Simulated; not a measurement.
# TeAg2P3S6, PBE: a self-consistent calculation at fixed positions

Program: an electronic-structure code (development build), plane waves with its own PAW datasets. The cell is a known structure type with other elements put in, then strained and with its atoms displaced. It was generated, and needn't be a real material.

## Input

Lengths are in Å, energies in eV and positions fractional. Keys for the starting density, mixing and convergence are left out.

```yaml
crystal:
  lattice:
    - [2.793619, 4.864585, -0.031976]
    - [-2.830573, 4.88592, -0.026629]
    - [-0.007753, -0.049058, 8.192036]
  atoms:
    - { symbol: Te, position: [0.982651, 0.996094, 0.009642] }
    - { symbol: Ag, position: [0.332009, 0.358305, 0.999904] }
    - { symbol: Ag, position: [0.680862, 0.663427, 0.997396] }
    - { symbol: P, position: [0.345402, 0.679146, 0.477199] }
    - { symbol: P, position: [0.666214, 0.012222, 0.507148] }
    - { symbol: P, position: [0.005885, 0.334589, 0.484824] }
    - { symbol: S, position: [0.67392, 0.655286, 0.306522] }
    - { symbol: S, position: [0.663652, 0.673774, 0.685842] }
    - { symbol: S, position: [0.349434, 0.326691, 0.311937] }
    - { symbol: S, position: [0.32508, 0.329231, 0.669244] }
    - { symbol: S, position: [0.006895, 0.018779, 0.30828] }
    - { symbol: S, position: [0.017866, 0.997414, 0.676402] }
kpoints:
  mp_grid: { grid: [4, 4, 3], shift: [0.5, 0.5, 0.5] }
magnetization:
  spin_polarized: false
scf:
  occupations: { method: fermi_dirac }
  lower_state_search: "off"
hamiltonian:
  pseudopotentials: { kind: paw }
  xc: pbe
basis:
  ecutwfc: 420
```

## Result

- Free energy: -29836.8502 eV per cell, -2486.4042 eV per atom (its zero depends on the PAW datasets)
- Energy extrapolated to zero smearing: -29836.7908 eV per cell
- Valence electrons: 105
- k-points at the start of the run: 24
- Spin: not polarised

Electrons near each atom are the smooth valence density's integral over a sphere (radii in Å: Te 1.40, Ag 1.40, P 1.39, S 1.32). The spheres may overlap, only waves up to 11 Å⁻¹ are summed, and the values aren't ionic charges.

| Atom | Electrons |
|---|---|
| Te 1 | 14.03 |
| Ag 2 | 17.90 |
| Ag 3 | 17.94 |
| P 4 | 4.61 |
| P 5 | 4.58 |
| P 6 | 4.69 |
| S 7 | 5.41 |
| S 8 | 5.30 |
| S 9 | 5.39 |
| S 10 | 5.38 |
| S 11 | 5.49 |
| S 12 | 5.34 |

Long-wave Fourier components of the smooth valence density, as its integral over the cell times exp(-iG·r), in electrons:

| h k l | d, Å | Re | Im |
|---|---|---|---|
| 0 0 1 | 8.192 | 24.7 | -1.95 |
| 0 1 0 | 4.888 | -5.43 | 0.81 |
| 1 1 0 | 4.875 | -2.39 | 1.81 |
| 1 0 0 | 4.856 | -2.41 | 1.50 |
| 1 1 -1 | 4.212 | -2.25 | 5.05 |
| 0 1 -1 | 4.205 | -5.00 | 2.29 |
| 1 0 -1 | 4.191 | -1.91 | 3.10 |
| 0 1 1 | 4.189 | -6.79 | 2.11 |
| 1 1 1 | 4.167 | -2.39 | 1.65 |
| 1 0 1 | 4.163 | -2.05 | 1.73 |
| 0 0 2 | 4.096 | 34.2 | -1.24 |
| 1 1 -2 | 3.155 | -3.64 | 4.30 |
| 0 1 -2 | 3.146 | -4.87 | 3.13 |
| 1 0 -2 | 3.143 | -2.04 | 2.69 |

This state isn't known to be the ground state.
